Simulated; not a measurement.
# ZnHg2, PBE0: a self-consistent calculation at fixed positions

Program: an electronic-structure code (development build), plane waves with its own PAW datasets. The cell is a known structure type with other elements put in, at an estimated volume. It was generated, and needn't be a real material.

## Input

Lengths are in Å, energies in eV and positions fractional. Keys for the starting density, mixing and convergence are left out.

```yaml
crystal:
  lattice:
    - [3.689867, 0.0, 0.0]
    - [-1.844934, 3.195521, 0.0]
    - [-1.844934, 1.065174, 6.222132]
  atoms:
    - { symbol: Zn, position: [0.0, 0.0, 0.0] }
    - { symbol: Hg, position: [0.25, 0.75, 0.75] }
    - { symbol: Hg, position: [0.75, 0.25, 0.25] }
kpoints:
  mp_grid: { grid: [4, 4, 2], shift: [0, 0, 0] }
magnetization:
  spin_polarized: false
scf:
  occupations: { method: fermi_dirac }
hamiltonian:
  pseudopotentials: { kind: paw }
  xc: pbe0
basis:
  ecutwfc: 420
```

## Result

The hybrid ran on the mesh above. Its free energy and density were then corrected to a 6×6×3 mesh, by adding the change that a PBE run showed between the two meshes.

- Free energy: -30945.7059 eV per cell, -10315.2353 eV per atom (its zero depends on the PAW datasets)
- Valence electrons: 52
- k-points at the start of the run: 14
- Spin: not polarised

Electrons near each atom are the smooth valence density's integral over a sphere (radii in Å: Zn 1.40, Hg 1.40). The spheres may overlap, only waves up to 11 Å⁻¹ are summed, and the values aren't ionic charges.

| Atom | Electrons |
|---|---|
| Zn 1 | 11.38 |
| Hg 2 | 18.59 |
| Hg 3 | 18.59 |

Long-wave Fourier components of the smooth valence density, as its integral over the cell times exp(-iG·r), in electrons:

| h k l | d, Å | Re | Im |
|---|---|---|---|
| 0 0 1 | 6.222 | 10.8 | 0.00 |
| 0 1 0 | 3.150 | 8.64 | 0.00 |
| 1 -1 -1 | 3.150 | 8.63 | 0.00 |
| 1 0 0 | 3.150 | 8.64 | 0.00 |
| 0 0 2 | 3.111 | -17.2 | 0.00 |
| 0 1 1 | 3.023 | -16.7 | 0.00 |
| 1 0 -1 | 3.023 | -16.7 | 0.00 |
| 1 -1 0 | 3.023 | -16.7 | 0.00 |
| 0 1 -1 | 2.637 | 30.0 | 0.00 |
| 1 0 1 | 2.637 | 30.0 | 0.00 |
| 1 -1 -2 | 2.637 | 30.0 | 0.00 |
| 0 1 2 | 2.428 | 7.30 | 0.00 |
| 1 0 -2 | 2.428 | 7.30 | 0.00 |
| 1 -1 1 | 2.428 | 7.30 | 0.00 |

This state isn't known to be the ground state.
